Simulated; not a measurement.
# I2Tl2Se4Ir2, PBE: a self-consistent calculation at fixed positions

Program: an electronic-structure code (development build), plane waves with its own PAW datasets. The cell is a known structure type with other elements put in, at an estimated volume. It was generated, and needn't be a real material.

## Input

Lengths are in Å, energies in eV and positions fractional. Keys for the starting density, mixing and convergence are left out.

```yaml
crystal:
  lattice:
    - [0.0, 4.112234, 0.0]
    - [6.785456, -2.056117, 0.0]
    - [0.228206, 0.0, -10.293596]
  atoms:
    - { symbol: I, position: [0.36336, 0.72672, 0.9229] }
    - { symbol: I, position: [0.63664, 0.27328, 0.0771] }
    - { symbol: Tl, position: [0.29385, 0.5877, 0.31524] }
    - { symbol: Tl, position: [0.70615, 0.4123, 0.68476] }
    - { symbol: Se, position: [0.07442, 0.14884, 0.74199] }
    - { symbol: Se, position: [0.92558, 0.85116, 0.25801] }
    - { symbol: Se, position: [0.3611, 0.7222, 0.55477] }
    - { symbol: Se, position: [0.6389, 0.2778, 0.44523] }
    - { symbol: Ir, position: [0.0, 0.0, 0.5] }
    - { symbol: Ir, position: [0.0, 0.0, 0.0] }
kpoints:
  mp_grid: { grid: [5, 3, 2], shift: [0.0, 0.5, 0.5] }
magnetization:
  spin_polarized: false
scf:
  occupations: { method: fermi_dirac, width: 0.0947 }
  lower_state_search: "off"
hamiltonian:
  pseudopotentials: { kind: paw }
  xc: pbe
basis:
  ecutwfc: 420
```

## Result

- Free energy: -83659.6666 eV per cell, -8365.9667 eV per atom (its zero depends on the PAW datasets)
- Energy extrapolated to zero smearing: -83659.5782 eV per cell
- Valence electrons: 158
- k-points at the start of the run: 15
- Spin: not polarised

Electrons near each atom are the smooth valence density's integral over a sphere (radii in Å: I 1.40, Tl 1.40, Se 1.40, Ir 1.40). The spheres may overlap, only waves up to 11 Å⁻¹ are summed, and the values aren't ionic charges.

| Atom | Electrons |
|---|---|
| I 1 | 14.99 |
| I 2 | 14.99 |
| Tl 3 | 11.28 |
| Tl 4 | 11.28 |
| Se 5 | 14.88 |
| Se 6 | 14.88 |
| Se 7 | 14.85 |
| Se 8 | 14.85 |
| Ir 9 | 15.48 |
| Ir 10 | 15.53 |

Long-wave Fourier components of the smooth valence density, as its integral over the cell times exp(-iG·r), in electrons:

| h k l | d, Å | Re | Im |
|---|---|---|---|
| 0 0 1 | 10.294 | -11.7 | 0.00 |
| 0 1 0 | 6.784 | 19.2 | 0.00 |
| 0 1 1 | 5.723 | 17.5 | 0.00 |
| 0 1 -1 | 5.607 | -2.99 | 0.00 |
| 0 0 2 | 5.147 | 23.6 | 0.00 |
| 0 1 2 | 4.145 | 1.65 | 0.00 |
| 0 1 -2 | 4.057 | 28.0 | 0.00 |
| 1 0 0 | 3.935 | 9.90 | 0.00 |
| 1 -1 0 | 3.935 | 9.90 | 0.00 |
| 1 0 1 | 3.684 | 12.7 | 0.00 |
| 1 -1 -1 | 3.684 | 12.7 | 0.00 |
| 1 0 -1 | 3.668 | -8.99 | 0.00 |
| 1 -1 1 | 3.668 | -8.99 | 0.00 |
| 0 0 3 | 3.431 | 8.96 | 0.00 |

This state isn't known to be the ground state.
